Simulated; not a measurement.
# I2O6Al2, r2SCAN: a self-consistent calculation at fixed positions

Program: an electronic-structure code (development build), plane waves with its own PAW datasets. The cell is a slab in vacuum. It was generated, and needn't be a real material.

## Input

Lengths are in Å, energies in eV and positions fractional. Keys for the starting density, mixing and convergence are left out.

```yaml
crystal:
  lattice:
    - [5.79658, 0.0, 0.0]
    - [0.031638, -5.74432, 0.0]
    - [0.0, 0.0, 19.45018145]
  atoms:
    - { symbol: I, position: [0.080644, 0.100883, 0.43701392] }
    - { symbol: I, position: [0.611748, 0.613126, 0.4386783] }
    - { symbol: O, position: [0.266711, 0.824638, 0.56076571] }
    - { symbol: O, position: [0.01042, 0.602885, 0.44563072] }
    - { symbol: O, position: [0.242539, 0.360719, 0.54705867] }
    - { symbol: O, position: [0.501458, 0.066896, 0.44258679] }
    - { symbol: O, position: [0.748903, 0.344295, 0.54396151] }
    - { symbol: O, position: [0.802741, 0.835119, 0.56298608] }
    - { symbol: Al, position: [0.025152, 0.62879, 0.54091758] }
    - { symbol: Al, position: [0.539121, 0.097995, 0.55092832] }
kpoints:
  mp_grid: { grid: [3, 3, 1], shift: [0.5, 0.0, 0.0] }
magnetization:
  spin_polarized: false
scf:
  occupations: { method: gaussian, width: 0.2769 }
  lower_state_search: "off"
hamiltonian:
  pseudopotentials: { kind: paw }
  xc: r2scan
efield:
  axis: 3
  dipole_correction: true
basis:
  ecutwfc: 500
```

## Result

- Free energy: -19536.8564 eV per cell, -1953.6856 eV per atom (its zero depends on the PAW datasets)
- Energy extrapolated to zero smearing: -19536.6551 eV per cell
- Valence electrons: 76
- k-points at the start of the run: 5
- Spin: not polarised

Electrons near each atom are the smooth valence density's integral over a sphere (radii in Å: I 1.40, O 0.95, Al 1.40). The spheres may overlap, only waves up to 11 Å⁻¹ are summed, and the values aren't ionic charges.

| Atom | Electrons |
|---|---|
| I 1 | 14.71 |
| I 2 | 14.71 |
| O 3 | 5.52 |
| O 4 | 5.50 |
| O 5 | 5.45 |
| O 6 | 5.38 |
| O 7 | 5.52 |
| O 8 | 5.58 |
| Al 9 | 3.27 |
| Al 10 | 2.03 |

Long-wave Fourier components of the smooth valence density, as its integral over the cell times exp(-iG·r), in electrons:

| h k l | d, Å | Re | Im |
|---|---|---|---|
| 0 0 1 | 19.450 | -70.1 | -7.27 |
| 0 0 2 | 9.725 | 53.9 | 12.6 |
| 0 0 3 | 6.483 | -31.5 | -14.9 |
| 1 0 0 | 5.796 | 3.23 | 1.84 |
| 0 1 0 | 5.744 | 0.18 | 3.17 |
| 1 0 1 | 5.555 | -2.20 | -1.79 |
| 1 0 -1 | 5.555 | -3.72 | -1.62 |
| 0 1 1 | 5.509 | -0.64 | -3.10 |
| 0 1 -1 | 5.509 | 0.93 | -2.26 |
| 1 0 2 | 4.979 | 0.85 | 1.45 |
| 1 0 -2 | 4.979 | 3.60 | 1.21 |
| 0 1 2 | 4.946 | 0.17 | 2.19 |
| 0 1 -2 | 4.946 | -2.17 | 0.48 |
| 0 0 4 | 4.862 | 7.85 | 14.0 |

This state isn't known to be the ground state.
